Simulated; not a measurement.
# FeSnAg2Se4, r2SCAN: a self-consistent calculation at fixed positions

Program: an electronic-structure code (development build), plane waves with its own PAW datasets. The cell is a known structure type with other elements put in, then strained and with its atoms displaced. It was generated, and needn't be a real material.

## Input

Lengths are in Å, energies in eV and positions fractional. Keys for the starting density, mixing and convergence are left out.

```yaml
crystal:
  lattice:
    - [0.048832, 5.858556, 0.007291]
    - [5.920524, 0.048832, 0.057902]
    - [2.929398, 2.946733, -5.562761]
  atoms:
    - { symbol: Fe, position: [0.99948, 0.998359, 0.982542] }
    - { symbol: Sn, position: [0.512273, 0.490469, 0.99627] }
    - { symbol: Ag, position: [0.25763, 0.754171, 0.499674] }
    - { symbol: Ag, position: [0.765728, 0.242819, 0.496438] }
    - { symbol: Se, position: [0.386059, 0.379242, 0.731809] }
    - { symbol: Se, position: [0.621682, 0.124355, 0.254424] }
    - { symbol: Se, position: [0.903658, 0.872784, 0.737887] }
    - { symbol: Se, position: [0.111732, 0.628425, 0.266072] }
kpoints:
  mp_grid: { grid: [4, 4, 3], shift: [0.0, 0.0, 0.5] }
magnetization:
  spin_polarized: false
scf:
  occupations: { method: fermi_dirac }
  lower_state_search: "off"
hamiltonian:
  pseudopotentials: { kind: paw }
  xc: r2scan
basis:
  ecutwfc: 500
```

## Result

- Free energy: -47644.0002 eV per cell, -5955.5000 eV per atom (its zero depends on the PAW datasets)
- Energy extrapolated to zero smearing: -47643.8894 eV per cell
- Valence electrons: 132
- k-points at the start of the run: 26
- Spin: not polarised

Electrons near each atom are the smooth valence density's integral over a sphere (radii in Å: Fe 1.40, Sn 1.40, Ag 1.40, Se 1.40). The spheres may overlap, only waves up to 11 Å⁻¹ are summed, and the values aren't ionic charges.

| Atom | Electrons |
|---|---|
| Fe 1 | 15.32 |
| Sn 2 | 12.29 |
| Ag 3 | 18.38 |
| Ag 4 | 18.28 |
| Se 5 | 15.18 |
| Se 6 | 15.23 |
| Se 7 | 15.28 |
| Se 8 | 15.13 |

Long-wave Fourier components of the smooth valence density, as its integral over the cell times exp(-iG·r), in electrons:

| h k l | d, Å | Re | Im |
|---|---|---|---|
| 0 0 1 | 5.595 | -12.1 | 1.36 |
| 0 1 0 | 5.275 | 3.89 | 0.15 |
| 1 0 0 | 5.194 | 5.24 | 0.29 |
| 0 1 1 | 5.190 | 2.20 | -0.33 |
| 1 0 1 | 5.185 | 3.70 | 3.69 |
| 1 1 1 | 4.199 | -7.17 | 3.67 |
| 1 -1 0 | 4.130 | -7.19 | -3.56 |
| 1 1 0 | 3.383 | 50.3 | 44.8 |
| 1 -1 1 | 3.342 | 48.4 | 44.7 |
| 1 1 2 | 3.333 | 46.9 | -44.2 |
| 1 -1 -1 | 3.303 | 45.3 | -50.7 |
| 0 1 -1 | 3.184 | 3.70 | -1.21 |
| 1 0 -1 | 3.149 | 0.47 | 0.22 |
| 1 0 2 | 3.143 | 2.36 | 4.82 |

This state isn't known to be the ground state.
